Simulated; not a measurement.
# P2Na4Hg, PBE: a self-consistent calculation at fixed positions

Program: an electronic-structure code (development build), plane waves with its own PAW datasets. The cell is a crystal's, with a point defect. It was generated, and needn't be a real material.

## Input

Lengths are in Å, energies in eV and positions fractional. Keys for the starting density, mixing and convergence are left out.

```yaml
crystal:
  lattice:
    - [4.977242, 0.000252, -0.010385]
    - [-2.488403, 4.324723, -0.003644]
    - [-0.017735, -2.900511, 8.409168]
  atoms:
    - { symbol: P, position: [0.206392, 0.450498, 0.656467] }
    - { symbol: Na, position: [0.810571, 0.644448, 0.37862] }
    - { symbol: Hg, position: [0.00367, 0.932616, 0.990608] }
    - { symbol: P, position: [0.108547, 0.218536, 0.249662] }
    - { symbol: Na, position: [0.925319, 0.818477, 0.706131] }
    - { symbol: Na, position: [0.406216, 0.802458, 0.181325] }
    - { symbol: Na, position: [0.568751, 0.185216, 0.817676] }
kpoints:
  mp_grid: { grid: [4, 5, 2], shift: [0.0, 0.5, 0.5] }
magnetization:
  spin_polarized: false
scf:
  occupations: { method: fermi_dirac }
  lower_state_search: "off"
hamiltonian:
  pseudopotentials: { kind: paw }
  xc: pbe
basis:
  ecutwfc: 420
```

## Result

- Free energy: -21269.9828 eV per cell, -3038.5690 eV per atom (its zero depends on the PAW datasets)
- Energy extrapolated to zero smearing: -21269.9617 eV per cell
- Valence electrons: 66
- k-points at the start of the run: 20
- Spin: not polarised

Electrons near each atom are the smooth valence density's integral over a sphere (radii in Å: P 1.39, Na 1.40, Hg 1.40). The spheres may overlap, only waves up to 11 Å⁻¹ are summed, and the values aren't ionic charges.

| Atom | Electrons |
|---|---|
| P 1 | 4.11 |
| Na 2 | 8.21 |
| Hg 3 | 18.78 |
| P 4 | 4.53 |
| Na 5 | 8.56 |
| Na 6 | 8.30 |
| Na 7 | 8.27 |

Long-wave Fourier components of the smooth valence density, as its integral over the cell times exp(-iG·r), in electrons:

| h k l | d, Å | Re | Im |
|---|---|---|---|
| 0 0 1 | 8.403 | 14.7 | 2.76 |
| 0 1 -1 | 4.266 | 13.0 | -3.40 |
| 1 -1 0 | 4.253 | 14.7 | -13.1 |
| 1 0 0 | 4.248 | 15.3 | 3.89 |
| 0 0 2 | 4.202 | -4.93 | 2.38 |
| 1 0 -1 | 4.089 | 10.2 | -8.26 |
| 0 1 0 | 4.086 | 15.5 | 15.2 |
| 1 -1 1 | 4.079 | 13.1 | -0.60 |
| 0 1 -2 | 3.573 | 0.91 | 5.04 |
| 1 -1 -1 | 3.562 | -3.97 | -4.11 |
| 1 0 1 | 3.551 | 0.69 | -1.85 |
| 1 0 -2 | 3.287 | 25.8 | -0.01 |
| 0 1 1 | 3.276 | 25.0 | 5.14 |
| 1 -1 2 | 3.275 | 25.7 | -1.85 |

This state isn't known to be the ground state.
